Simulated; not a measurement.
# Ge4Fe6Li, r2SCAN: a self-consistent calculation at fixed positions

Program: an electronic-structure code (development build), plane waves with its own PAW datasets. The cell is strained, with displaced atoms. It was generated, and needn't be a real material.

## Input

Lengths are in Å, energies in eV and positions fractional. Keys for the starting density, mixing and convergence are left out.

```yaml
crystal:
  lattice:
    - [-0.029311, 4.786262, 0.058943]
    - [4.359536, -2.418517, -0.128183]
    - [3.041091, -0.093467, -6.433004]
  atoms:
    - { symbol: Ge, position: [0.337421, 0.671355, 0.499195] }
    - { symbol: Ge, position: [0.645639, 0.322012, 0.508168] }
    - { symbol: Ge, position: [0.1477, 0.276815, 0.875405] }
    - { symbol: Ge, position: [0.857661, 0.738331, 0.126474] }
    - { symbol: Fe, position: [0.389257, 0.779924, 0.186759] }
    - { symbol: Fe, position: [0.589121, 0.18452, 0.812899] }
    - { symbol: Li, position: [0.007641, 0.010079, 0.498095] }
    - { symbol: Fe, position: [0.627561, 0.716545, 0.805739] }
    - { symbol: Fe, position: [0.88754, 0.289262, 0.184612] }
    - { symbol: Fe, position: [0.405683, 0.302786, 0.204079] }
    - { symbol: Fe, position: [0.109433, 0.698781, 0.815221] }
kpoints:
  mp_grid: { grid: [5, 5, 3], shift: [0.5, 0.0, 0.5] }
magnetization:
  spin_polarized: false
scf:
  occupations: { method: gaussian, width: 0.0189 }
  lower_state_search: "off"
hamiltonian:
  pseudopotentials: { kind: paw }
  xc: r2scan
basis:
  ecutwfc: 500
```

## Result

- Free energy: -44319.2652 eV per cell, -4029.0241 eV per atom (its zero depends on the PAW datasets)
- Energy extrapolated to zero smearing: -44319.2631 eV per cell
- Valence electrons: 155
- k-points at the start of the run: 38
- Spin: not polarised

Electrons near each atom are the smooth valence density's integral over a sphere (radii in Å: Ge 1.40, Fe 1.40, Li 1.40). The spheres may overlap, only waves up to 11 Å⁻¹ are summed, and the values aren't ionic charges.

| Atom | Electrons |
|---|---|
| Ge 1 | 13.39 |
| Ge 2 | 13.57 |
| Ge 3 | 14.02 |
| Ge 4 | 14.04 |
| Fe 5 | 16.42 |
| Fe 6 | 16.51 |
| Li 7 | 3.37 |
| Fe 8 | 16.26 |
| Fe 9 | 16.21 |
| Fe 10 | 16.42 |
| Fe 11 | 16.38 |

Long-wave Fourier components of the smooth valence density, as the integral over the cell of the density times exp(-iG·r), in electrons:

| h k l | d, Å | Re | Im |
|---|---|---|---|
| 0 0 1 | 6.361 | 22.3 | 0.18 |
| 0 1 1 | 4.275 | -4.09 | 3.81 |
| 1 -1 0 | 4.075 | -13.9 | 0.76 |
| 1 0 0 | 4.074 | -18.0 | -0.17 |
| 1 -1 -1 | 3.915 | 6.07 | 2.74 |
| 0 1 0 | 3.886 | -17.2 | 0.77 |
| 1 0 1 | 3.823 | 10.6 | 1.63 |
| 0 1 2 | 3.286 | 2.38 | 0.86 |
| 0 0 2 | 3.180 | -30.3 | 0.26 |
| 1 0 -1 | 3.139 | 14.6 | 0.71 |
| 1 -1 1 | 3.092 | 11.4 | 0.14 |
| 1 -1 -2 | 2.890 | 6.68 | -0.46 |
| 1 0 2 | 2.817 | 14.4 | -1.16 |
| 0 1 -1 | 2.804 | 9.74 | -0.70 |

This state isn't known to be the ground state. Spin polarisation was switched off, and a magnetic state may lie much lower.
